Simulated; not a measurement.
# O4Cu4Li4, a composed functional: a self-consistent calculation at fixed positions

Program: an electronic-structure code (development build), plane waves with its own PAW datasets. The cell matches entry 1536947 of the Crystallography Open Database, at 1.049 times its volume per atom.

## Input

Lengths are in Å, energies in eV and positions fractional. Keys for the starting density, mixing and convergence are left out.

```yaml
crystal:
  lattice:
    - [-4.32517624, 4.32517624, 1.93500074]
    - [4.32517624, -4.32517624, 1.93500074]
    - [4.32517624, 4.32517624, -1.93500074]
  atoms:
    - { symbol: O, position: [0.0, 0.3071, 0.3071] }
    - { symbol: O, position: [0.3071, 0.0, 0.3071] }
    - { symbol: O, position: [0.0, 0.6929, 0.6929] }
    - { symbol: O, position: [0.6929, 0.0, 0.6929] }
    - { symbol: Cu, position: [0.1569, 0.1569, 0.3138] }
    - { symbol: Cu, position: [0.1569, 0.8431, 0.0] }
    - { symbol: Cu, position: [0.8431, 0.8431, 0.6862] }
    - { symbol: Cu, position: [0.8431, 0.1569, 0.0] }
    - { symbol: Li, position: [0.1376, 0.5, 0.6376] }
    - { symbol: Li, position: [0.5, 0.8624, 0.3624] }
    - { symbol: Li, position: [0.8624, 0.5, 0.3624] }
    - { symbol: Li, position: [0.5, 0.1376, 0.6376] }
kpoints:
  mp_grid: { grid: [5, 5, 3], shift: [0.5, 0.5, 0.5] }
magnetization:
  spin_polarized: false
scf:
  occupations: { method: gaussian, width: 0.0263 }
  lower_state_search: "off"
hamiltonian:
  pseudopotentials: { kind: paw }
  xc: { exchange: { rpbe: 0.87, slater: 0.13 }, correlation: pbe }
basis:
  ecutwfc: 420
```

## Result

- Free energy: -29553.8739 eV per cell, -2462.8228 eV per atom (its zero depends on the PAW datasets)
- Energy extrapolated to zero smearing: -29553.8739 eV per cell
- Valence electrons: 112
- k-points at the start of the run: 24
- Spin: not polarised

Electrons near each atom are the smooth valence density's integral over a sphere (radii in Å: O 0.95, Cu 1.40, Li 1.40). The spheres may overlap, only waves up to 11 Å⁻¹ are summed, and the values aren't ionic charges.

| Atom | Electrons |
|---|---|
| O 1 | 5.71 |
| O 2 | 5.71 |
| O 3 | 5.71 |
| O 4 | 5.71 |
| Cu 5 | 18.85 |
| Cu 6 | 18.86 |
| Cu 7 | 18.85 |
| Cu 8 | 18.86 |
| Li 9 | 3.48 |
| Li 10 | 3.48 |
| Li 11 | 3.48 |
| Li 12 | 3.48 |

Long-wave Fourier components of the smooth valence density, as its integral over the cell times exp(-iG·r), in electrons:

| h k l | d, Å | Re | Im |
|---|---|---|---|
| 0 0 1 | 6.117 | 6.92 | 0.00 |
| 1 -1 0 | 6.117 | 6.92 | 0.00 |
| 1 -1 1 | 4.325 | -19.3 | 0.00 |
| 1 -1 -1 | 4.325 | -19.3 | 0.00 |
| 1 0 0 | 3.533 | 39.2 | 0.00 |
| 1 0 -1 | 3.533 | 39.2 | 0.00 |
| 0 1 0 | 3.533 | 39.2 | 0.00 |
| 0 1 -1 | 3.533 | 39.2 | 0.00 |
| 0 0 2 | 3.058 | -5.79 | 0.00 |
| 2 -2 0 | 3.058 | -5.79 | 0.00 |
| 0 1 -2 | 2.736 | -18.4 | 0.00 |
| 1 0 1 | 2.736 | -18.4 | 0.00 |
| 1 0 -2 | 2.736 | -18.4 | 0.00 |
| 2 -1 0 | 2.736 | -18.4 | 0.00 |

This state isn't known to be the ground state.
